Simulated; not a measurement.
# O2Hg2, r2SCAN with spin-orbit coupling: a self-consistent calculation at fixed positions

Program: an electronic-structure code (development build), plane waves with its own PAW datasets. The cell is strained, with displaced atoms. It was generated, and needn't be a real material.

## Input

Lengths are in Å, energies in eV and positions fractional. Keys for the starting density, mixing and convergence are left out.

```yaml
crystal:
  lattice:
    - [-0.009033, -0.003721, 3.596881]
    - [5.038575, -2.796291, 1.788632]
    - [1.692082, 2.808037, -1.805597]
  atoms:
    - { symbol: O, position: [0.59467, 0.28628, 0.13519] }
    - { symbol: O, position: [0.734049, 0.770253, 0.809091] }
    - { symbol: Hg, position: [0.022481, 0.954881, 0.923621] }
    - { symbol: Hg, position: [0.060225, 0.493357, 0.544795] }
kpoints:
  mp_grid: { grid: [6, 3, 6], shift: [0.0, 0.0, 0.5] }
magnetization:
  noncollinear: true
  spin_orbit: true
scf:
  occupations: { method: fermi_dirac, width: 0.038 }
hamiltonian:
  pseudopotentials: { kind: paw_fr }
  xc: r2scan
basis:
  ecutwfc: 500
```

## Result

- Free energy: -28734.7350 eV per cell, -7183.6838 eV per atom (its zero depends on the PAW datasets)
- Energy extrapolated to zero smearing: -28734.7345 eV per cell
- Valence electrons: 52
- k-points at the start of the run: 54
- Spin: spinor wavefunctions, with every site's spin moment under 0.01 μB

Electrons near each atom are the smooth valence density's integral over a sphere (radii in Å: O 0.95, Hg 1.40). The spheres may overlap, only waves up to 11 Å⁻¹ are summed, and the values aren't ionic charges.

| Atom | Electrons |
|---|---|
| O 1 | 5.48 |
| O 2 | 6.00 |
| Hg 3 | 19.41 |
| Hg 4 | 18.49 |

Long-wave Fourier components of the smooth valence density, as the integral over the cell of the density times exp(-iG·r), in electrons:

| h k l | d, Å | Re | Im |
|---|---|---|---|
| 0 1 0 | 5.762 | -1.30 | 4.16 |
| 0 0 1 | 3.272 | 3.75 | 10.6 |
| 1 0 -1 | 3.061 | -2.72 | -5.16 |
| 1 1 0 | 3.046 | -0.59 | 9.18 |
| 1 1 -1 | 3.030 | 22.7 | 3.85 |
| 1 0 0 | 3.025 | 19.9 | 0.59 |
| 0 1 1 | 2.890 | 12.7 | 5.51 |
| 0 2 0 | 2.881 | 14.0 | 10.5 |
| 0 1 -1 | 2.803 | 29.2 | -0.95 |
| 1 -1 -1 | 2.464 | 20.5 | -16.0 |
| 1 2 0 | 2.451 | 20.7 | -5.79 |
| 1 -1 0 | 2.417 | 2.15 | -2.61 |
| 1 2 -1 | 2.416 | -0.01 | -1.94 |
| 0 2 1 | 2.201 | -7.28 | 10.1 |

This state isn't known to be the ground state.
